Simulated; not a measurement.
# Sr4Sb2Mn2O11F, a composed functional: a self-consistent calculation at fixed positions

Program: an electronic-structure code (development build), plane waves with its own PAW datasets. The cell is a crystal's, with a point defect. It was generated, and needn't be a real material.

## Input

Lengths are in Å, energies in eV and positions fractional. Keys for the starting density, mixing and convergence are left out.

```yaml
crystal:
  lattice:
    - [-2.70342, 8.048008, 3.940039]
    - [5.369814, -0.011845, -0.001024]
    - [2.679729, 2.661829, -3.913347]
  atoms:
    - { symbol: Sr, position: [0.131275, 0.761236, 0.615194] }
    - { symbol: Sr, position: [0.632961, 0.760086, 0.111546] }
    - { symbol: Sr, position: [0.376668, 0.258314, 0.870318] }
    - { symbol: Sr, position: [0.879343, 0.258994, 0.363073] }
    - { symbol: Sb, position: [0.002919, 0.002758, 0.000472] }
    - { symbol: Sb, position: [0.499162, 0.997564, 0.499047] }
    - { symbol: Mn, position: [0.244509, 0.492723, 0.254665] }
    - { symbol: Mn, position: [0.748044, 0.489359, 0.757032] }
    - { symbol: O, position: [0.386845, 0.767874, 0.852742] }
    - { symbol: O, position: [0.882543, 0.765365, 0.349219] }
    - { symbol: O, position: [0.115343, 0.232924, 0.6423] }
    - { symbol: O, position: [0.620996, 0.240671, 0.151119] }
    - { symbol: O, position: [0.131062, 0.266048, 0.082962] }
    - { symbol: O, position: [0.630376, 0.260049, 0.597207] }
    - { symbol: O, position: [0.129972, 0.779253, 0.08453] }
    - { symbol: O, position: [0.634716, 0.779727, 0.588855] }
    - { symbol: F, position: [0.390455, 0.78472, 0.349567] }
    - { symbol: O, position: [0.892978, 0.784967, 0.841156] }
    - { symbol: O, position: [0.389667, 0.263204, 0.346354] }
    - { symbol: O, position: [0.888526, 0.270124, 0.840656] }
kpoints:
  mp_grid: { grid: [2, 4, 4], shift: [0.5, 0.0, 0.0] }
magnetization:
  spin_polarized: false
scf:
  occupations: { method: fermi_dirac, width: 0.0476 }
  lower_state_search: "off"
hamiltonian:
  pseudopotentials: { kind: paw }
  xc: { exchange: r2scan, correlation: pbe }
basis:
  ecutwfc: 500
```

## Result

- Free energy: -42098.6367 eV per cell, -2104.9318 eV per atom (its zero depends on the PAW datasets)
- Energy extrapolated to zero smearing: -42098.5637 eV per cell
- Valence electrons: 173
- k-points at the start of the run: 16
- Spin: not polarised

Electrons near each atom are the smooth valence density's integral over a sphere (radii in Å: Sr 1.40, Sb 1.40, Mn 1.40, O 0.95, F 0.96). The spheres may overlap, only waves up to 11 Å⁻¹ are summed, and the values aren't ionic charges.

| Atom | Electrons |
|---|---|
| Sr 1 | 8.09 |
| Sr 2 | 8.08 |
| Sr 3 | 8.08 |
| Sr 4 | 8.09 |
| Sb 5 | 15.48 |
| Sb 6 | 15.48 |
| Mn 7 | 15.09 |
| Mn 8 | 15.20 |
| O 9 | 5.90 |
| O 10 | 5.89 |
| O 11 | 5.91 |
| O 12 | 5.91 |
| O 13 | 5.95 |
| O 14 | 5.91 |
| O 15 | 5.93 |
| O 16 | 5.89 |
| F 17 | 6.95 |
| O 18 | 5.90 |
| O 19 | 5.91 |
| O 20 | 5.89 |

Long-wave Fourier components of the smooth valence density, as its integral over the cell times exp(-iG·r), in electrons:

| h k l | d, Å | Re | Im |
|---|---|---|---|
| 1 0 0 | 8.864 | 0.07 | -0.54 |
| 0 0 1 | 4.688 | -0.14 | -0.35 |
| 1 -1 0 | 4.594 | -1.17 | 0.38 |
| 0 1 1 | 4.580 | -0.14 | -0.73 |
| 2 0 0 | 4.432 | 1.70 | -1.10 |
| 1 -1 -1 | 4.431 | 2.14 | -1.32 |
| 0 1 0 | 4.429 | 2.31 | -1.11 |
| 1 0 1 | 4.412 | 1.56 | 1.30 |
| 1 0 -1 | 3.920 | 40.5 | -7.83 |
| 2 -1 0 | 3.800 | 41.5 | -0.54 |
| 1 1 1 | 3.783 | 40.0 | 1.97 |
| 2 -1 -1 | 3.543 | -1.92 | -0.07 |
| 1 1 0 | 3.535 | 0.08 | -1.38 |
| 2 0 1 | 3.477 | 0.20 | -1.04 |

This state isn't known to be the ground state.
